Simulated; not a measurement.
# Cu2Br6Sc2F2, a composed functional +U: a self-consistent calculation at fixed positions

Program: an electronic-structure code (development build), plane waves with its own PAW datasets. The cell is disordered. It was generated, and needn't be a real material.

## Input

Lengths are in Å, energies in eV and positions fractional. Keys for the starting density, mixing and convergence are left out.

```yaml
crystal:
  lattice:
    - [7.153753, -1.034321, -0.279259]
    - [-0.772756, 6.848938, -0.240088]
    - [0.039909, -0.340349, 6.842805]
  atoms:
    - { symbol: Cu, position: [0.121534, 0.739346, 0.431712], spin: 1.0 }
    - { symbol: Cu, position: [0.06563, 0.581282, 0.850846], spin: 1.0 }
    - { symbol: Br, position: [0.091191, 0.285307, 0.430516] }
    - { symbol: Br, position: [0.923346, 0.900618, 0.102598] }
    - { symbol: Br, position: [0.851247, 0.010604, 0.694019] }
    - { symbol: Br, position: [0.522653, 0.964678, 0.318475] }
    - { symbol: Sc, position: [0.495948, 0.589928, 0.638557] }
    - { symbol: Sc, position: [0.307807, 0.112057, 0.860042] }
    - { symbol: Br, position: [0.363556, 0.534181, 0.160603] }
    - { symbol: Br, position: [0.698855, 0.352786, 0.151471] }
    - { symbol: F, position: [0.603047, 0.913506, 0.951739] }
    - { symbol: F, position: [0.014983, 0.275806, 0.064947] }
  symmetry: { detect: false, time_reversal: true }
kpoints:
  mp_grid: { grid: [3, 3, 3], shift: [0.0, 0.0, 0.0] }
magnetization:
  spin_polarized: true
scf:
  occupations: { method: fermi_dirac }
  lower_state_search: "off"
hamiltonian:
  pseudopotentials: { kind: paw }
  xc:
    exchange: { pbe: { weight: 1.0, kappa: 0.614, mu: 0.2547 } }
    correlation: { pbe: 1.0 }
  hubbard: { projectors: atomic, sites: [{ species: Cu, l: d, u_eff: 1.24 }] }
basis:
  ecutwfc: 420
```

## Result

- Free energy: -35952.5531 eV per cell, -2996.0461 eV per atom (its zero depends on the PAW datasets)
- Energy extrapolated to zero smearing: -35952.3719 eV per cell
- Valence electrons: 116
- k-points at the start of the run: 14
- Spin: collinear
- Total spin moment of the cell: about -1.0 μB

Electrons near each atom are the smooth valence density's integral over a sphere (radii in Å: Cu 1.40, Br 1.40, Sc 1.40, F 0.96). The spheres may overlap, only waves up to 11 Å⁻¹ are summed, and the values aren't ionic charges. The spin moments are the program's own, from other spheres that don't overlap.

| Atom | Electrons | Spin moment, μB |
|---|---|---|
| Cu 1 | 17.88 | 0.00 |
| Cu 2 | 17.86 | -0.01 |
| Br 3 | 5.86 | 0.00 |
| Br 4 | 5.89 | 0.00 |
| Br 5 | 5.88 | 0.01 |
| Br 6 | 5.89 | 0.03 |
| Sc 7 | 9.05 | -0.46 |
| Sc 8 | 9.01 | -0.32 |
| Br 9 | 5.92 | 0.04 |
| Br 10 | 5.86 | 0.07 |
| F 11 | 6.58 | 0.01 |
| F 12 | 6.59 | 0.03 |

Long-wave Fourier components of the smooth valence density, as its integral over the cell times exp(-iG·r), in electrons:

| h k l | d, Å | Re | Im |
|---|---|---|---|
| 1 0 0 | 6.993 | 20.1 | -18.9 |
| 0 0 1 | 6.819 | 8.41 | 4.88 |
| 0 1 0 | 6.645 | -6.93 | 17.5 |
| 1 -1 0 | 5.578 | -18.3 | 7.12 |
| 1 0 -1 | 5.005 | -2.60 | 6.74 |
| 0 1 -1 | 5.000 | 4.99 | -9.81 |
| 1 0 1 | 4.767 | 3.82 | 10.1 |
| 0 1 1 | 4.549 | -2.56 | -19.6 |
| 1 -1 1 | 4.405 | -1.71 | 7.73 |
| 1 1 0 | 4.301 | -2.16 | 17.9 |
| 1 -1 -1 | 4.235 | -0.08 | 5.28 |
| 1 1 -1 | 3.797 | -17.9 | 9.47 |
| 1 1 1 | 3.497 | -24.6 | -16.0 |
| 2 0 0 | 3.496 | 22.8 | -25.1 |

This state isn't known to be the ground state.
